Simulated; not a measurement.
# Tl2TaAu5Rb4, a composed functional: a self-consistent calculation at fixed positions

Program: an electronic-structure code (development build), plane waves with its own PAW datasets. The cell is a crystal's, with a point defect. It was generated, and needn't be a real material.

## Input

Lengths are in Å, energies in eV and positions fractional. Keys for the starting density, mixing and convergence are left out.

```yaml
crystal:
  lattice:
    - [5.611718, 0.000581, 0.07778]
    - [0.000691, 6.722071, -0.041363]
    - [0.124299, -0.055494, 8.82029]
  atoms:
    - { symbol: Tl, position: [0.246468, 0.499486, 0.570316] }
    - { symbol: Tl, position: [0.743491, 0.489562, 0.422118] }
    - { symbol: Ta, position: [0.247463, 0.209287, 0.782637] }
    - { symbol: Au, position: [0.259672, 0.786932, 0.787103] }
    - { symbol: Au, position: [0.755631, 0.784692, 0.214749] }
    - { symbol: Au, position: [0.758789, 0.212799, 0.217094] }
    - { symbol: Au, position: [0.011249, 0.002906, 0.993145] }
    - { symbol: Au, position: [0.502541, 0.996168, 0.013408] }
    - { symbol: Rb, position: [0.237501, 0.985452, 0.376294] }
    - { symbol: Rb, position: [0.761436, 0.000891, 0.619291] }
    - { symbol: Rb, position: [0.250621, 0.508951, 0.135334] }
    - { symbol: Rb, position: [0.764997, 0.506019, 0.867709] }
kpoints:
  mp_grid: { grid: [3, 3, 2], shift: [0.5, 0.5, 0.0] }
magnetization:
  spin_polarized: false
scf:
  occupations: { method: fermi_dirac }
  lower_state_search: "off"
hamiltonian:
  pseudopotentials: { kind: paw }
  xc: { exchange: r2scan, correlation: pbesol }
basis:
  ecutwfc: 500
```

## Result

- Free energy: -111926.0900 eV per cell, -9327.1742 eV per atom (its zero depends on the PAW datasets)
- Energy extrapolated to zero smearing: -111925.9607 eV per cell
- Valence electrons: 170
- k-points at the start of the run: 10
- Spin: not polarised

Electrons near each atom are the smooth valence density's integral over a sphere (radii in Å: Tl 1.40, Ta 1.40, Au 1.40, Rb 1.40). The spheres may overlap, only waves up to 11 Å⁻¹ are summed, and the values aren't ionic charges.

| Atom | Electrons |
|---|---|
| Tl 1 | 11.45 |
| Tl 2 | 11.40 |
| Ta 3 | 11.03 |
| Au 4 | 17.94 |
| Au 5 | 17.93 |
| Au 6 | 17.95 |
| Au 7 | 17.98 |
| Au 8 | 17.92 |
| Rb 9 | 7.50 |
| Rb 10 | 7.51 |
| Rb 11 | 7.50 |
| Rb 12 | 7.50 |

Long-wave Fourier components of the smooth valence density, as its integral over the cell times exp(-iG·r), in electrons:

| h k l | d, Å | Re | Im |
|---|---|---|---|
| 0 0 1 | 8.817 | 27.7 | -7.45 |
| 0 1 0 | 6.722 | 26.2 | 6.64 |
| 1 0 0 | 5.610 | 2.08 | 5.00 |
| 0 1 -1 | 5.378 | 40.7 | 3.75 |
| 0 1 1 | 5.314 | 29.9 | 1.43 |
| 1 0 1 | 4.794 | 46.0 | 0.93 |
| 1 0 -1 | 4.674 | -45.6 | -0.12 |
| 0 0 2 | 4.409 | -8.93 | -2.73 |
| 1 1 0 | 4.308 | 7.52 | -1.69 |
| 1 -1 0 | 4.306 | -6.34 | 2.07 |
| 1 -1 1 | 3.915 | 1.96 | -3.91 |
| 1 1 1 | 3.892 | 4.35 | 3.26 |
| 1 1 -1 | 3.850 | -5.40 | -7.06 |
| 1 -1 -1 | 3.825 | -5.02 | 3.69 |

This state isn't known to be the ground state.
